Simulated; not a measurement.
# Cl4Fe2, r2SCAN: a self-consistent calculation at fixed positions

Program: an electronic-structure code (development build), plane waves with its own PAW datasets. The cell is a known structure type with other elements put in, at an estimated volume. It was generated, and needn't be a real material.

## Input

Lengths are in Å, energies in eV and positions fractional. Keys for the starting density, mixing and convergence are left out.

```yaml
crystal:
  lattice:
    - [0.0, 3.983247, 3.983247]
    - [3.983247, 0.0, 3.983247]
    - [3.983247, 3.983247, 0.0]
  atoms:
    - { symbol: Cl, position: [0.625, 0.625, 0.625] }
    - { symbol: Cl, position: [0.125, 0.625, 0.625] }
    - { symbol: Cl, position: [0.625, 0.625, 0.125] }
    - { symbol: Cl, position: [0.625, 0.125, 0.625] }
    - { symbol: Fe, position: [0.0, 0.0, 0.0] }
    - { symbol: Fe, position: [0.25, 0.25, 0.25] }
kpoints:
  mp_grid: { grid: [4, 4, 4], shift: [0.0, 0.0, 0.0] }
magnetization:
  spin_polarized: false
scf:
  occupations: { method: fermi_dirac }
  lower_state_search: "off"
hamiltonian:
  pseudopotentials: { kind: paw }
  xc: r2scan
basis:
  ecutwfc: 500
```

## Result

- Free energy: -13294.2813 eV per cell, -2215.7136 eV per atom (its zero depends on the PAW datasets)
- Energy extrapolated to zero smearing: -13294.0478 eV per cell
- Valence electrons: 60
- k-points at the start of the run: 8
- Spin: not polarised

Electrons near each atom are the smooth valence density's integral over a sphere (radii in Å: Cl 1.28, Fe 1.40). The spheres may overlap, only waves up to 11 Å⁻¹ are summed, and the values aren't ionic charges.

| Atom | Electrons |
|---|---|
| Cl 1 | 6.11 |
| Cl 2 | 6.11 |
| Cl 3 | 6.11 |
| Cl 4 | 6.11 |
| Fe 5 | 14.60 |
| Fe 6 | 14.60 |

Long-wave Fourier components of the smooth valence density, as the integral over the cell of the density times exp(-iG·r), in electrons:

| h k l | d, Å | Re | Im |
|---|---|---|---|
| 1 1 1 | 4.599 | 6.03 | 6.03 |
| 0 0 1 | 4.599 | 6.03 | -6.03 |
| 0 1 0 | 4.599 | 6.03 | -6.03 |
| 1 0 0 | 4.599 | 6.03 | -6.03 |
| 1 2 1 | 2.817 | 21.9 | 0.00 |
| 2 1 1 | 2.817 | 21.9 | 0.00 |
| 0 1 -1 | 2.817 | 21.9 | 0.00 |
| 1 0 -1 | 2.817 | 21.9 | 0.00 |
| 1 1 2 | 2.817 | 21.9 | 0.00 |
| 1 -1 0 | 2.817 | 21.9 | 0.00 |
| 0 2 1 | 2.402 | 13.3 | 13.3 |
| 1 2 2 | 2.402 | 13.3 | -13.3 |
| 2 0 1 | 2.402 | 13.3 | 13.3 |
| 2 1 2 | 2.402 | 13.3 | -13.3 |

This state isn't known to be the ground state. Spin polarisation was switched off, and a magnetic state may lie much lower.
